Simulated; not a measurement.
# Ba2Cu2P2F2, r2SCAN: a self-consistent calculation at fixed positions

Program: an electronic-structure code (development build), plane waves with its own PAW datasets. The cell is a known structure type with other elements put in, at an estimated volume. It was generated, and needn't be a real material.

## Input

Lengths are in Å, energies in eV and positions fractional. Keys for the starting density, mixing and convergence are left out.

```yaml
crystal:
  lattice:
    - [4.15920583, 0.0, 0.0]
    - [0.0, 4.15920583, 0.0]
    - [0.0, 0.0, 9.45837283]
  atoms:
    - { symbol: Ba, position: [0.25, 0.25, 0.33343] }
    - { symbol: Ba, position: [0.75, 0.75, 0.66657] }
    - { symbol: Cu, position: [0.25, 0.75, 0.0] }
    - { symbol: Cu, position: [0.75, 0.25, 0.0] }
    - { symbol: P, position: [0.75, 0.75, 0.1444] }
    - { symbol: P, position: [0.25, 0.25, 0.8556] }
    - { symbol: F, position: [0.25, 0.75, 0.5] }
    - { symbol: F, position: [0.75, 0.25, 0.5] }
kpoints:
  mp_grid: { grid: [4, 4, 2], shift: [0.5, 0.5, 0.5] }
magnetization:
  spin_polarized: true
scf:
  occupations: { method: methfessel_paxton, width: 0.0322 }
hamiltonian:
  pseudopotentials: { kind: paw }
  xc: r2scan
basis:
  ecutwfc: 500
```

## Result

- Free energy: -28338.5597 eV per cell, -3542.3200 eV per atom (its zero depends on the PAW datasets)
- Energy extrapolated to zero smearing: -28338.5594 eV per cell
- Valence electrons: 82
- k-points at the start of the run: 3
- Spin: collinear
- Total spin moment of the cell: about 1.0 μB

Electrons near each atom are the smooth valence density's integral over a sphere (radii in Å: Ba 1.40, Cu 1.40, P 1.39, F 0.96). The spheres may overlap, only waves up to 11 Å⁻¹ are summed, and the values aren't ionic charges. The spin moments are the program's own, from other spheres that don't overlap.

| Atom | Electrons | Spin moment, μB |
|---|---|---|
| Ba 1 | 7.36 | 0.01 |
| Ba 2 | 7.36 | 0.01 |
| Cu 3 | 18.45 | 0.15 |
| Cu 4 | 18.45 | 0.15 |
| P 5 | 4.47 | 0.18 |
| P 6 | 4.47 | 0.18 |
| F 7 | 6.74 | 0.00 |
| F 8 | 6.74 | 0.00 |

Long-wave Fourier components of the smooth valence density, as its integral over the cell times exp(-iG·r), in electrons:

| h k l | d, Å | Re | Im |
|---|---|---|---|
| 0 0 1 | 9.458 | 20.0 | 0.00 |
| 0 0 2 | 4.729 | 38.8 | 0.00 |
| 0 1 1 | 3.807 | -4.19 | 0.00 |
| 0 1 -1 | 3.807 | 4.19 | 0.00 |
| 1 0 1 | 3.807 | -4.19 | 0.00 |
| 1 0 -1 | 3.807 | 4.19 | 0.00 |
| 0 0 3 | 3.153 | 22.1 | 0.00 |
| 0 1 2 | 3.123 | 10.1 | 0.00 |
| 0 1 -2 | 3.123 | -10.1 | 0.00 |
| 1 0 2 | 3.123 | 10.1 | 0.00 |
| 1 0 -2 | 3.123 | -10.1 | 0.00 |
| 1 1 0 | 2.941 | 29.8 | 0.00 |
| 1 -1 0 | 2.941 | -29.8 | 0.00 |
| 1 1 1 | 2.808 | 18.7 | 0.00 |

This state isn't known to be the ground state.
